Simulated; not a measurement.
# SiO4, r2SCAN: a self-consistent calculation at fixed positions

Program: an electronic-structure code (development build), plane waves with its own PAW datasets. The system is an isolated atom, molecule or cluster in a periodic box.

## Input

Lengths are in Å, energies in eV and positions fractional. Keys for the starting density, mixing and convergence are left out.

```yaml
crystal:
  lattice:
    - [12.089055, 0.0, 0.0]
    - [0.0, 12.309269, 0.0]
    - [0.0, 0.0, 12.368641]
  atoms:
    - { symbol: Si, position: [0.497635249, 0.480437142, 0.510003552] }
    - { symbol: O, position: [0.584381142, 0.408183416, 0.541152565] }
    - { symbol: O, position: [0.445911325, 0.45467427, 0.406224047] }
    - { symbol: O, position: [0.557933878, 0.591816584, 0.503523907] }
    - { symbol: O, position: [0.415618858, 0.493850111, 0.593775953] }
kpoints:
  mp_grid: { grid: [1, 1, 1], shift: [0.0, 0.0, 0.0] }
magnetization:
  spin_polarized: false
scf:
  occupations: { method: fermi_dirac, width: 0.0862 }
  lower_state_search: "off"
hamiltonian:
  pseudopotentials: { kind: paw }
  xc: r2scan
basis:
  ecutwfc: 500
```

## Result

- Free energy: -2900.6540 eV per cell, -580.1308 eV per atom (its zero depends on the PAW datasets)
- Energy extrapolated to zero smearing: -2900.4911 eV per cell
- Valence electrons: 28
- k-points at the start of the run: 1
- Spin: not polarised

Electrons near each atom are the smooth valence density's integral over a sphere (radii in Å: Si 1.40, O 0.95). The spheres may overlap, only waves up to 11 Å⁻¹ are summed, and the values aren't ionic charges.

| Atom | Electrons |
|---|---|
| Si 1 | 10.48 |
| O 2 | 5.67 |
| O 3 | 5.64 |
| O 4 | 5.51 |
| O 5 | 5.65 |

Long-wave Fourier components of the smooth valence density, as its integral over the cell times exp(-iG·r), in electrons:

| h k l | d, Å | Re | Im |
|---|---|---|---|
| 0 0 1 | 12.369 | -25.0 | 1.87 |
| 0 1 0 | 12.309 | -25.0 | -2.34 |
| 1 0 0 | 12.089 | -24.8 | 0.08 |
| 0 1 1 | 8.725 | 22.2 | 0.15 |
| 0 1 -1 | 8.725 | 22.2 | 3.53 |
| 1 0 1 | 8.645 | 21.9 | -2.17 |
| 1 0 -1 | 8.645 | 22.4 | 0.50 |
| 1 1 0 | 8.625 | 22.0 | 2.59 |
| 1 -1 0 | 8.625 | 22.3 | -1.22 |
| 1 1 1 | 7.075 | -19.4 | 0.45 |
| 1 1 -1 | 7.075 | -19.7 | -3.22 |
| 1 -1 1 | 7.075 | -19.8 | 2.09 |
| 1 -1 -1 | 7.075 | -19.8 | 0.99 |
| 0 0 2 | 6.184 | 17.3 | -3.39 |

This state isn't known to be the ground state.
